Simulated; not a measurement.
# Li4Cd2Si2O8, a composed functional: a self-consistent calculation at fixed positions

Program: an electronic-structure code (development build), plane waves with its own PAW datasets. The cell is a known structure type with other elements put in, then strained and with its atoms displaced. It was generated, and needn't be a real material.

## Input

Lengths are in Å, energies in eV and positions fractional. Keys for the starting density, mixing and convergence are left out.

```yaml
crystal:
  lattice:
    - [6.747674, 0.018768, -0.002837]
    - [0.015957, 5.705833, -0.006629]
    - [-0.002233, -0.006136, 5.242467]
  atoms:
    - { symbol: Li, position: [0.748575, 0.854634, 0.981682] }
    - { symbol: Li, position: [0.754388, 0.16692, 0.510721] }
    - { symbol: Li, position: [0.238781, 0.825392, 0.017873] }
    - { symbol: Li, position: [0.255155, 0.172265, 0.491925] }
    - { symbol: Cd, position: [0.520692, 0.326316, 0.988343] }
    - { symbol: Cd, position: [0.003967, 0.649685, 0.479213] }
    - { symbol: Si, position: [0.995765, 0.290101, 0.96998] }
    - { symbol: Si, position: [0.514598, 0.668305, 0.459265] }
    - { symbol: O, position: [0.498619, 0.676929, 0.198818] }
    - { symbol: O, position: [0.013062, 0.333545, 0.69415] }
    - { symbol: O, position: [0.519278, 0.394679, 0.544853] }
    - { symbol: O, position: [0.010117, 0.618476, 0.133667] }
    - { symbol: O, position: [0.810079, 0.203912, 0.074383] }
    - { symbol: O, position: [0.703565, 0.820966, 0.625661] }
    - { symbol: O, position: [0.221529, 0.17608, 0.103371] }
    - { symbol: O, position: [0.301055, 0.827256, 0.601349] }
kpoints:
  mp_grid: { grid: [3, 3, 4], shift: [0.5, 0.0, 0.5] }
magnetization:
  spin_polarized: false
scf:
  occupations: { method: fermi_dirac, width: 0.029 }
  lower_state_search: "off"
hamiltonian:
  pseudopotentials: { kind: paw }
  xc:
    exchange: { pbe: { weight: 1.0, kappa: 1.155, mu: 0.1089 } }
    correlation: pbe
basis:
  ecutwfc: 420
```

## Result

- Free energy: -22847.5292 eV per cell, -1427.9706 eV per atom (its zero depends on the PAW datasets)
- Energy extrapolated to zero smearing: -22847.5292 eV per cell
- Valence electrons: 108
- k-points at the start of the run: 18
- Spin: not polarised

Electrons near each atom are the smooth valence density's integral over a sphere (radii in Å: Li 1.40, Cd 1.40, Si 1.40, O 0.95). The spheres may overlap, only waves up to 11 Å⁻¹ are summed, and the values aren't ionic charges.

| Atom | Electrons |
|---|---|
| Li 1 | 3.05 |
| Li 2 | 2.88 |
| Li 3 | 3.00 |
| Li 4 | 2.97 |
| Cd 5 | 18.65 |
| Cd 6 | 19.20 |
| Si 7 | 7.41 |
| Si 8 | 7.53 |
| O 9 | 6.01 |
| O 10 | 5.93 |
| O 11 | 5.76 |
| O 12 | 5.72 |
| O 13 | 5.94 |
| O 14 | 5.68 |
| O 15 | 5.66 |
| O 16 | 5.62 |

Long-wave Fourier components of the smooth valence density, as the integral over the cell of the density times exp(-iG·r), in electrons:

| h k l | d, Å | Re | Im |
|---|---|---|---|
| 1 0 0 | 6.748 | 0.00 | 1.65 |
| 0 1 0 | 5.706 | -20.2 | -1.41 |
| 0 0 1 | 5.242 | -0.79 | -2.31 |
| 1 1 0 | 4.369 | 0.29 | 14.1 |
| 1 -1 0 | 4.345 | -4.64 | -17.3 |
| 1 0 -1 | 4.141 | -15.1 | 3.74 |
| 1 0 1 | 4.138 | -20.2 | 0.92 |
| 0 1 -1 | 3.865 | -0.75 | -31.6 |
| 0 1 1 | 3.856 | 8.03 | -25.0 |
| 2 0 0 | 3.374 | 26.0 | -5.24 |
| 1 1 -1 | 3.360 | 11.7 | 0.80 |
| 1 1 1 | 3.352 | 14.6 | -1.22 |
| 1 -1 1 | 3.347 | 6.11 | -0.98 |
| 1 -1 -1 | 3.343 | 13.0 | -0.48 |

This state isn't known to be the ground state.
